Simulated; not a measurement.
# Th2Ti4O12, PBE +U: a self-consistent calculation at fixed positions

Program: an electronic-structure code (development build), plane waves with its own PAW datasets. The cell matches entry 9006639 of the Crystallography Open Database, at 0.977 times its volume per atom.

## Input

Lengths are in Å, energies in eV and positions fractional. Keys for the starting density, mixing and convergence are left out.

```yaml
crystal:
  lattice:
    - [4.86952968, 1.89680437, 0.0]
    - [9.73905936, -3.79360873, 0.0]
    - [3.36362738, 0.0, -6.11334867]
  atoms:
    - { symbol: Th, position: [0.0, 0.0, 0.0] }
    - { symbol: Th, position: [0.0, 0.5, 0.0] }
    - { symbol: Ti, position: [0.8236, 0.4118, 0.6052] }
    - { symbol: Ti, position: [0.8236, 0.9118, 0.6052] }
    - { symbol: Ti, position: [0.1764, 0.0882, 0.3948] }
    - { symbol: Ti, position: [0.1764, 0.5882, 0.3948] }
    - { symbol: O, position: [0.98, 0.49, 0.685] }
    - { symbol: O, position: [0.98, 0.99, 0.685] }
    - { symbol: O, position: [0.02, 0.01, 0.315] }
    - { symbol: O, position: [0.02, 0.51, 0.315] }
    - { symbol: O, position: [0.66, 0.33, 0.885] }
    - { symbol: O, position: [0.66, 0.83, 0.885] }
    - { symbol: O, position: [0.34, 0.17, 0.115] }
    - { symbol: O, position: [0.34, 0.67, 0.115] }
    - { symbol: O, position: [0.283, 0.1415, 0.59] }
    - { symbol: O, position: [0.283, 0.6415, 0.59] }
    - { symbol: O, position: [0.717, 0.3585, 0.41] }
    - { symbol: O, position: [0.717, 0.8585, 0.41] }
kpoints:
  mp_grid: { grid: [5, 3, 3], shift: [0.5, 0.0, 0.5] }
magnetization:
  spin_polarized: true
scf:
  occupations: { method: fermi_dirac }
hamiltonian:
  pseudopotentials: { kind: paw }
  xc: pbe
  hubbard:
    projectors: all-electron-ortho-atomic
    sites: [{ species: Ti, l: d, u: 2.07, j: 0.91 }]
basis:
  ecutwfc: 420
```

## Result

- Free energy: -43301.1265 eV per cell, -2405.6181 eV per atom (its zero depends on the PAW datasets)
- Energy extrapolated to zero smearing: -43301.1265 eV per cell
- Valence electrons: 144
- k-points at the start of the run: 23
- Spin: collinear, with every site's spin moment under 0.01 μB

Electrons near each atom are the smooth valence density's integral over a sphere (radii in Å: Th 1.40, Ti 1.40, O 0.95). The spheres may overlap, only waves up to 11 Å⁻¹ are summed, and the values aren't ionic charges.

| Atom | Electrons |
|---|---|
| Th 1 | 8.67 |
| Th 2 | 8.67 |
| Ti 3 | 12.21 |
| Ti 4 | 12.21 |
| Ti 5 | 12.21 |
| Ti 6 | 12.21 |
| O 7 | 5.80 |
| O 8 | 5.80 |
| O 9 | 5.80 |
| O 10 | 5.80 |
| O 11 | 5.79 |
| O 12 | 5.79 |
| O 13 | 5.79 |
| O 14 | 5.79 |
| O 15 | 5.78 |
| O 16 | 5.78 |
| O 17 | 5.78 |
| O 18 | 5.78 |

Long-wave Fourier components of the smooth valence density, as its integral over the cell times exp(-iG·r), in electrons:

| h k l | d, Å | Re | Im |
|---|---|---|---|
| 0 0 1 | 6.113 | -25.9 | 0.00 |
| 1 2 1 | 4.728 | 18.7 | 0.00 |
| 1 2 0 | 4.266 | -16.1 | 0.00 |
| 1 0 0 | 3.466 | 28.9 | 0.00 |
| 0 2 0 | 3.466 | 28.9 | 0.00 |
| 1 2 2 | 3.370 | 35.6 | 0.00 |
| 1 0 1 | 3.306 | -33.2 | 0.00 |
| 0 2 1 | 3.306 | -33.2 | 0.00 |
| 0 0 2 | 3.057 | 12.7 | 0.00 |
| 1 2 -1 | 2.903 | 32.6 | 0.00 |
| 1 0 -1 | 2.790 | 3.90 | 0.00 |
| 0 2 -1 | 2.790 | 3.90 | 0.00 |
| 0 2 2 | 2.554 | -9.89 | 0.00 |
| 1 0 2 | 2.554 | -9.89 | 0.00 |

This state isn't known to be the ground state.
